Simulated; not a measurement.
# BrO, PBE: a self-consistent calculation at fixed positions

Program: an electronic-structure code (development build), plane waves with its own PAW datasets. The system is an isolated atom, molecule or cluster in a periodic box.

## Input

Lengths are in Å, energies in eV and positions fractional. Keys for the starting density, mixing and convergence are left out.

```yaml
crystal:
  lattice:
    - [9.349206, 0.0, 0.0]
    - [0.0, 12.367964, 0.0]
    - [0.0, 0.0, 10.869307]
  atoms:
    - { symbol: Br, position: [0.853013, 0.182789, 0.74259] }
    - { symbol: O, position: [0.823668, 0.298996, 0.66924] }
kpoints:
  mp_grid: { grid: [1, 1, 1], shift: [0.0, 0.0, 0.0] }
magnetization:
  spin_polarized: false
scf:
  occupations: { method: fermi_dirac }
  lower_state_search: "off"
hamiltonian:
  pseudopotentials: { kind: paw }
  xc: pbe
basis:
  ecutwfc: 420
```

## Result

- Free energy: -3346.7891 eV per cell, -1673.3946 eV per atom (its zero depends on the PAW datasets)
- Energy extrapolated to zero smearing: -3346.6766 eV per cell
- Valence electrons: 13
- k-points at the start of the run: 1
- Spin: not polarised

Electrons near each atom are the smooth valence density's integral over a sphere (radii in Å: Br 1.40, O 0.95). The spheres may overlap, only waves up to 11 Å⁻¹ are summed, and the values aren't ionic charges.

| Atom | Electrons |
|---|---|
| Br 1 | 6.54 |
| O 2 | 5.56 |

Long-wave Fourier components of the smooth valence density, as its integral over the cell times exp(-iG·r), in electrons:

| h k l | d, Å | Re | Im |
|---|---|---|---|
| 0 1 0 | 12.368 | 0.77 | -11.7 |
| 0 0 1 | 10.869 | -3.24 | 11.6 |
| 1 0 0 | 9.349 | 6.37 | 10.3 |
| 0 1 1 | 8.165 | 11.1 | 3.86 |
| 0 1 -1 | 8.165 | -9.62 | 2.11 |
| 1 1 0 | 7.458 | 9.86 | -5.38 |
| 1 -1 0 | 7.458 | -8.59 | 6.00 |
| 1 0 1 | 7.088 | -10.5 | 2.96 |
| 1 0 -1 | 7.088 | 7.67 | -8.45 |
| 0 2 0 | 6.184 | -8.26 | -0.80 |
| 1 1 1 | 6.150 | 2.44 | 10.8 |
| 1 1 -1 | 6.150 | -6.90 | -6.86 |
| 1 -1 1 | 6.150 | -2.68 | -8.17 |
| 1 -1 -1 | 6.150 | 8.35 | 6.86 |

This state isn't known to be the ground state.
